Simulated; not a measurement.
# Li2Au4, LDA with spin-orbit coupling: a self-consistent calculation at fixed positions

Program: an electronic-structure code (development build), plane waves with its own PAW datasets. The cell is a known structure type with other elements put in, then strained and with its atoms displaced. It was generated, and needn't be a real material.

## Input

Lengths are in Å, energies in eV and positions fractional. Keys for the starting density, mixing and convergence are left out.

```yaml
crystal:
  lattice:
    - [-0.003232, 3.523969, 3.456109]
    - [3.595996, -0.140072, 3.592949]
    - [3.543211, 3.608024, -0.087287]
  atoms:
    - { symbol: Li, position: [0.998237, 0.002166, 0.988721] }
    - { symbol: Li, position: [0.218888, 0.266407, 0.287016] }
    - { symbol: Au, position: [0.644673, 0.620252, 0.621577] }
    - { symbol: Au, position: [0.109612, 0.662025, 0.627522] }
    - { symbol: Au, position: [0.637071, 0.621013, 0.121857] }
    - { symbol: Au, position: [0.61256, 0.115401, 0.63773] }
kpoints:
  mp_grid: { grid: [5, 4, 4], shift: [0.0, 0.5, 0.5] }
magnetization:
  noncollinear: true
  spin_orbit: true
scf:
  occupations: { method: fermi_dirac, width: 0.0103 }
hamiltonian:
  pseudopotentials: { kind: paw_fr }
  xc: lda
basis:
  ecutwfc: 420
```

## Result

- Free energy: -52007.5089 eV per cell, -8667.9181 eV per atom (its zero depends on the PAW datasets)
- Energy extrapolated to zero smearing: -52007.5086 eV per cell
- Valence electrons: 82
- k-points at the start of the run: 40
- Spin: spinor wavefunctions, with every site's spin moment under 0.01 μB

Electrons near each atom are the smooth valence density's integral over a sphere (radii in Å: Li 1.40, Au 1.40). The spheres may overlap, only waves up to 11 Å⁻¹ are summed, and the values aren't ionic charges.

| Atom | Electrons |
|---|---|
| Li 1 | 2.70 |
| Li 2 | 2.71 |
| Au 3 | 18.47 |
| Au 4 | 18.49 |
| Au 5 | 18.36 |
| Au 6 | 18.31 |

Long-wave Fourier components of the smooth valence density, as its integral over the cell times exp(-iG·r), in electrons:

| h k l | d, Å | Re | Im |
|---|---|---|---|
| 0 1 0 | 4.272 | -16.2 | 20.9 |
| 0 0 1 | 4.190 | -18.0 | 19.7 |
| 1 0 0 | 4.062 | -15.5 | 20.4 |
| 1 1 1 | 4.058 | -18.3 | -17.4 |
| 1 0 1 | 3.630 | -1.73 | 0.23 |
| 0 1 1 | 3.571 | -2.82 | 1.22 |
| 1 1 0 | 3.563 | -1.95 | -0.39 |
| 0 1 -1 | 2.626 | 3.18 | -3.52 |
| 1 -1 0 | 2.565 | 3.59 | -5.39 |
| 1 2 1 | 2.539 | 2.61 | -4.81 |
| 1 1 2 | 2.527 | 3.03 | -1.61 |
| 1 0 -1 | 2.506 | 2.99 | 0.55 |
| 2 1 1 | 2.467 | 3.27 | 2.88 |
| 1 -1 1 | 2.233 | 14.9 | -11.2 |

This state isn't known to be the ground state.
